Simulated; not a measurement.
# TiCl4Tl2, r2SCAN +U with spin-orbit coupling: a self-consistent calculation at fixed positions

Program: an electronic-structure code (development build), plane waves with its own PAW datasets. The cell is a known structure type with other elements put in, at an estimated volume. It was generated, and needn't be a real material.

## Input

Lengths are in Å, energies in eV and positions fractional. Keys for the starting density, mixing and convergence are left out.

```yaml
crystal:
  lattice:
    - [7.142026, 0.0, 0.0]
    - [0.0, 7.142026, 0.0]
    - [0.0, 0.0, 4.269462]
  atoms:
    - { symbol: Ti, position: [0.0, 0.0, 0.0], spin: 1, spin_axis: [0.0, 0.0, 1.0] }
    - { symbol: Cl, position: [0.2278, 0.2278, 0.0] }
    - { symbol: Cl, position: [0.7722, 0.2278, 0.0] }
    - { symbol: Cl, position: [0.7722, 0.7722, 0.0] }
    - { symbol: Cl, position: [0.2278, 0.7722, 0.0] }
    - { symbol: Tl, position: [0.0, 0.5, 0.5] }
    - { symbol: Tl, position: [0.5, 0.0, 0.5] }
kpoints:
  mp_grid: { grid: [3, 3, 4], shift: [0.0, 0.0, 0.5] }
magnetization:
  noncollinear: true
  spin_orbit: true
scf:
  occupations: { method: fermi_dirac }
hamiltonian:
  pseudopotentials: { kind: paw_fr }
  xc: r2scan
  hubbard:
    projectors: all-electron-ortho-atomic
    sites: [{ species: Ti, l: d, u_eff: 1.86 }]
basis:
  ecutwfc: 500
```

## Result

- Free energy: -29695.4647 eV per cell, -4242.2092 eV per atom (its zero depends on the PAW datasets)
- Energy extrapolated to zero smearing: -29695.4644 eV per cell
- Valence electrons: 66
- k-points at the start of the run: 36 (the crystal's symmetry wasn't imposed)
- Spin: spinor wavefunctions
- Total spin moment of the cell: about (0.0, 0.0, 2.0) μB

Electrons near each atom are the smooth valence density's integral over a sphere (radii in Å: Ti 1.40, Cl 1.28, Tl 1.40). The spheres may overlap, only waves up to 11 Å⁻¹ are summed, and the values aren't ionic charges. The spin moments are the program's own, under a smooth weight round each atom that overlaps its neighbours', so an atom can show some of a neighbour's spin and they needn't add up to the total.

| Atom | Electrons | Spin moment (x, y, z), μB |
|---|---|---|
| Ti 1 | 11.10 | 0.00, 0.00, 1.37 |
| Cl 2 | 6.29 | 0.00, 0.00, 0.02 |
| Cl 3 | 6.29 | 0.00, 0.00, 0.02 |
| Cl 4 | 6.29 | 0.00, 0.00, 0.02 |
| Cl 5 | 6.29 | 0.00, 0.00, 0.02 |
| Tl 6 | 11.12 | 0.00, 0.00, 0.01 |
| Tl 7 | 11.11 | 0.00, 0.00, 0.00 |

Eigenvalues of the Hubbard occupation matrices (spin and orbital together):

- Ti 1 3d: 0.04 0.04 0.05 0.06 0.08 0.09 0.22 0.25 0.85 0.98

Long-wave Fourier components of the smooth valence density, as its integral over the cell times exp(-iG·r), in electrons:

| h k l | d, Å | Re | Im |
|---|---|---|---|
| 0 1 0 | 7.142 | 14.1 | 0.00 |
| 1 0 0 | 7.142 | 14.1 | 0.00 |
| 1 1 0 | 5.050 | -9.95 | 0.00 |
| 1 -1 0 | 5.050 | -9.95 | 0.00 |
| 0 0 1 | 4.269 | 11.0 | 0.00 |
| 0 1 1 | 3.665 | 10.8 | 0.00 |
| 0 1 -1 | 3.665 | 10.8 | 0.00 |
| 1 0 1 | 3.665 | 10.8 | 0.00 |
| 1 0 -1 | 3.665 | 10.8 | 0.00 |
| 0 2 0 | 3.571 | 7.74 | 0.00 |
| 2 0 0 | 3.571 | 7.58 | 0.00 |
| 1 1 1 | 3.260 | 23.1 | 0.00 |
| 1 1 -1 | 3.260 | 23.1 | 0.00 |
| 1 -1 1 | 3.260 | 23.1 | 0.00 |

This state isn't known to be the ground state.
